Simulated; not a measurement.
# Ba3Cd2P4, a composed functional: a self-consistent calculation at fixed positions

Program: an electronic-structure code (development build), plane waves with its own PAW datasets. The cell is a known structure type with other elements put in, then strained and with its atoms displaced. It was generated, and needn't be a real material.

## Input

Lengths are in Å, energies in eV and positions fractional. Keys for the starting density, mixing and convergence are left out.

```yaml
crystal:
  lattice:
    - [-0.012022, 4.521338, -0.037091]
    - [8.324745, -2.282963, 0.226918]
    - [2.53488, 0.047159, -6.354408]
  atoms:
    - { symbol: Ba, position: [0.137252, 0.274267, 0.447766] }
    - { symbol: Ba, position: [0.876749, 0.682224, 0.571396] }
    - { symbol: Ba, position: [0.02299, 0.969965, 0.003267] }
    - { symbol: Cd, position: [0.339568, 0.681328, 0.002449] }
    - { symbol: Cd, position: [0.725795, 0.310328, 0.052623] }
    - { symbol: P, position: [0.330797, 0.436969, 0.792794] }
    - { symbol: P, position: [0.833383, 0.574964, 0.194564] }
    - { symbol: P, position: [0.496159, 0.943964, 0.635271] }
    - { symbol: P, position: [0.456006, 0.978044, 0.36991] }
kpoints:
  mp_grid: { grid: [3, 1, 2], shift: [0, 0, 0] }
magnetization:
  spin_polarized: false
scf:
  occupations: { method: gaussian, width: 0.0135 }
hamiltonian:
  pseudopotentials: { kind: paw }
  xc:
    exchange: pbe
    correlation: pbe
    exx: { coeff: 0.367, omega: 0.244 }
basis:
  ecutwfc: 420
```

## Result

The hybrid ran on the mesh above. Its free energy and density were then corrected to a 4×3×3 mesh, by adding the change that a PBE run showed between the two meshes.

- Free energy: -37419.3111 eV per cell, -4157.7012 eV per atom (its zero depends on the PAW datasets)
- Valence electrons: 90
- k-points at the start of the run: 4
- Spin: not polarised

Electrons near each atom are the smooth valence density's integral over a sphere (radii in Å: Ba 1.40, Cd 1.40, P 1.39). The spheres may overlap, only waves up to 11 Å⁻¹ are summed, and the values aren't ionic charges.

| Atom | Electrons |
|---|---|
| Ba 1 | 7.36 |
| Ba 2 | 7.45 |
| Ba 3 | 7.39 |
| Cd 4 | 18.82 |
| Cd 5 | 18.70 |
| P 6 | 4.44 |
| P 7 | 4.59 |
| P 8 | 5.21 |
| P 9 | 5.16 |

Long-wave Fourier components of the smooth valence density, as its integral over the cell times exp(-iG·r), in electrons:

| h k l | d, Å | Re | Im |
|---|---|---|---|
| 0 1 0 | 7.803 | -10.9 | 2.97 |
| 0 0 1 | 6.415 | 25.8 | -5.22 |
| 0 1 1 | 6.103 | -17.9 | 2.42 |
| 1 -1 0 | 4.355 | -15.6 | 1.74 |
| 1 0 0 | 4.330 | -3.89 | 0.20 |
| 0 1 -1 | 4.280 | -3.36 | 0.32 |
| 0 2 1 | 4.008 | -10.3 | 4.15 |
| 0 2 0 | 3.902 | -16.3 | 0.76 |
| 1 0 1 | 3.791 | -1.85 | 0.31 |
| 1 -1 -1 | 3.747 | -12.3 | -2.55 |
| 1 -1 1 | 3.475 | -20.3 | 9.70 |
| 1 -2 0 | 3.431 | 14.3 | -3.41 |
| 1 0 -1 | 3.416 | -13.5 | 2.97 |
| 0 1 2 | 3.413 | -5.67 | 6.86 |

This state isn't known to be the ground state.
